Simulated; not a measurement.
# Fe2Cl2O2, r2SCAN0: a self-consistent calculation at fixed positions

Program: an electronic-structure code (development build), plane waves with its own PAW datasets. The cell is strained, with displaced atoms. It was generated, and needn't be a real material.

## Input

Lengths are in Å, energies in eV and positions fractional. Keys for the starting density, mixing and convergence are left out.

```yaml
crystal:
  lattice:
    - [3.856072, -0.006815, 0.005559]
    - [-0.014273, 8.066943, 0.023456]
    - [0.004856, 0.009783, 3.364549]
  atoms:
    - { symbol: Fe, position: [0.24435, 0.111103, 0.750299] }
    - { symbol: Fe, position: [0.774711, 0.883869, 0.242265] }
    - { symbol: Cl, position: [0.260713, 0.326442, 0.224242] }
    - { symbol: Cl, position: [0.773718, 0.668238, 0.733714] }
    - { symbol: O, position: [0.256209, 0.935556, 0.242415] }
    - { symbol: O, position: [0.783408, 0.053569, 0.752493] }
kpoints:
  mp_grid: { grid: [3, 1, 3], shift: [0, 0, 0] }
magnetization:
  spin_polarized: false
scf:
  occupations: { method: fermi_dirac }
hamiltonian:
  pseudopotentials: { kind: paw }
  xc: r2scan0
basis:
  ecutwfc: 500
```

## Result

The hybrid ran on the mesh above. Its free energy and density were then corrected to a 5×3×5 mesh, by adding the change that an r2SCAN run showed between the two meshes.

- Free energy: -12267.3811 eV per cell, -2044.5635 eV per atom (its zero depends on the PAW datasets)
- Valence electrons: 58
- k-points at the start of the run: 5
- Spin: not polarised

Electrons near each atom are the smooth valence density's integral over a sphere (radii in Å: Fe 1.40, Cl 1.28, O 0.95). The spheres may overlap, only waves up to 11 Å⁻¹ are summed, and the values aren't ionic charges.

| Atom | Electrons |
|---|---|
| Fe 1 | 15.63 |
| Fe 2 | 15.59 |
| Cl 3 | 6.16 |
| Cl 4 | 6.16 |
| O 5 | 5.65 |
| O 6 | 5.67 |

Long-wave Fourier components of the smooth valence density, as its integral over the cell times exp(-iG·r), in electrons:

| h k l | d, Å | Re | Im |
|---|---|---|---|
| 0 1 0 | 8.067 | 27.4 | 0.63 |
| 0 2 0 | 4.033 | 5.94 | 0.46 |
| 1 0 0 | 3.856 | 3.66 | -0.30 |
| 1 -1 0 | 3.484 | 21.8 | -1.78 |
| 1 1 0 | 3.474 | -17.1 | 0.89 |
| 0 0 1 | 3.365 | 1.15 | 0.04 |
| 0 1 1 | 3.112 | 12.5 | -0.21 |
| 0 1 -1 | 3.099 | -11.2 | -0.69 |
| 1 -2 0 | 2.792 | 11.2 | -0.23 |
| 1 2 0 | 2.782 | -9.81 | -0.13 |
| 0 3 0 | 2.689 | -1.94 | 0.13 |
| 0 2 1 | 2.591 | 30.3 | 2.32 |
| 0 2 -1 | 2.576 | -29.9 | 0.01 |
| 1 0 1 | 2.539 | 7.31 | -0.02 |

This state isn't known to be the ground state.
